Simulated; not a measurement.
# Co2Ho2Si2, PBE +U: a self-consistent calculation at fixed positions

Program: an electronic-structure code (development build), plane waves with its own PAW datasets. The cell is a known structure type with other elements put in, at an estimated volume. It was generated, and needn't be a real material.

## Input

Lengths are in Å, energies in eV and positions fractional. Keys for the starting density, mixing and convergence are left out.

```yaml
crystal:
  lattice:
    - [4.08125055, 0.0, 0.0]
    - [-2.04062528, 3.5344694, 0.0]
    - [0.0, 0.0, 7.3299147]
  atoms:
    - { symbol: Co, position: [0.3333, 0.6667, 0.25], spin: 3.0 }
    - { symbol: Co, position: [0.6666, 0.3333, 0.75], spin: 3.0 }
    - { symbol: Ho, position: [0.0, 0.0, 0.0], spin: 4.0 }
    - { symbol: Ho, position: [0.0, 0.0, 0.5], spin: 4.0 }
    - { symbol: Si, position: [0.3333, 0.6667, 0.75], spin: 0.0 }
    - { symbol: Si, position: [0.6666, 0.3333, 0.25], spin: 0.0 }
kpoints:
  mp_grid: { grid: [5, 5, 3], shift: [0.0, 0.0, 0.0] }
magnetization:
  spin_polarized: true
scf:
  occupations: { method: fermi_dirac, width: 0.0155 }
hamiltonian:
  pseudopotentials: { kind: paw }
  xc: pbe
  hubbard:
    projectors: all-electron-ortho-atomic
    sites:
      - { species: Co, l: d, u_eff: 2.33 }
      - { species: Ho, l: f, u_eff: 3.73 }
basis:
  ecutwfc: 420
```

## Result

- Free energy: -34161.5398 eV per cell, -5693.5900 eV per atom (its zero depends on the PAW datasets)
- Energy extrapolated to zero smearing: -34161.5381 eV per cell
- Valence electrons: 84
- k-points at the start of the run: 18
- Spin: collinear
- Total spin moment of the cell: about 10.7 μB

Electrons near each atom are the smooth valence density's integral over a sphere (radii in Å: Co 1.39, Ho 1.40, Si 1.40). The spheres may overlap, only waves up to 11 Å⁻¹ are summed, and the values aren't ionic charges. The spin moments are the program's own, from other spheres that don't overlap.

| Atom | Electrons | Spin moment, μB |
|---|---|---|
| Co 1 | 16.84 | 1.22 |
| Co 2 | 16.84 | 1.22 |
| Ho 3 | 18.84 | 3.97 |
| Ho 4 | 18.84 | 3.97 |
| Si 5 | 3.58 | 0.02 |
| Si 6 | 3.58 | 0.02 |

Long-wave Fourier components of the smooth valence density, as the integral over the cell of the density times exp(-iG·r), in electrons:

| h k l | d, Å | Re | Im |
|---|---|---|---|
| 0 0 2 | 3.665 | -0.89 | 0.00 |
| 0 1 0 | 3.534 | 14.5 | 0.00 |
| 1 0 0 | 3.534 | 14.5 | 0.00 |
| 1 -1 0 | 3.534 | 14.5 | 0.00 |
| 0 1 1 | 3.184 | 20.3 | 0.00 |
| 0 1 -1 | 3.184 | -20.3 | 0.00 |
| 1 0 1 | 3.184 | -20.3 | -0.01 |
| 1 0 -1 | 3.184 | 20.3 | 0.01 |
| 1 -1 1 | 3.184 | 20.3 | 0.01 |
| 1 -1 -1 | 3.184 | -20.3 | -0.01 |
| 0 1 2 | 2.544 | 35.6 | 0.00 |
| 0 1 -2 | 2.544 | 35.6 | 0.00 |
| 1 0 2 | 2.544 | 35.6 | 0.00 |
| 1 0 -2 | 2.544 | 35.6 | 0.00 |

A later search on this cell and these settings reached a lower state, so the state above isn't the ground state. An open f shell has many self-consistent states, and a run often ends in a higher one.
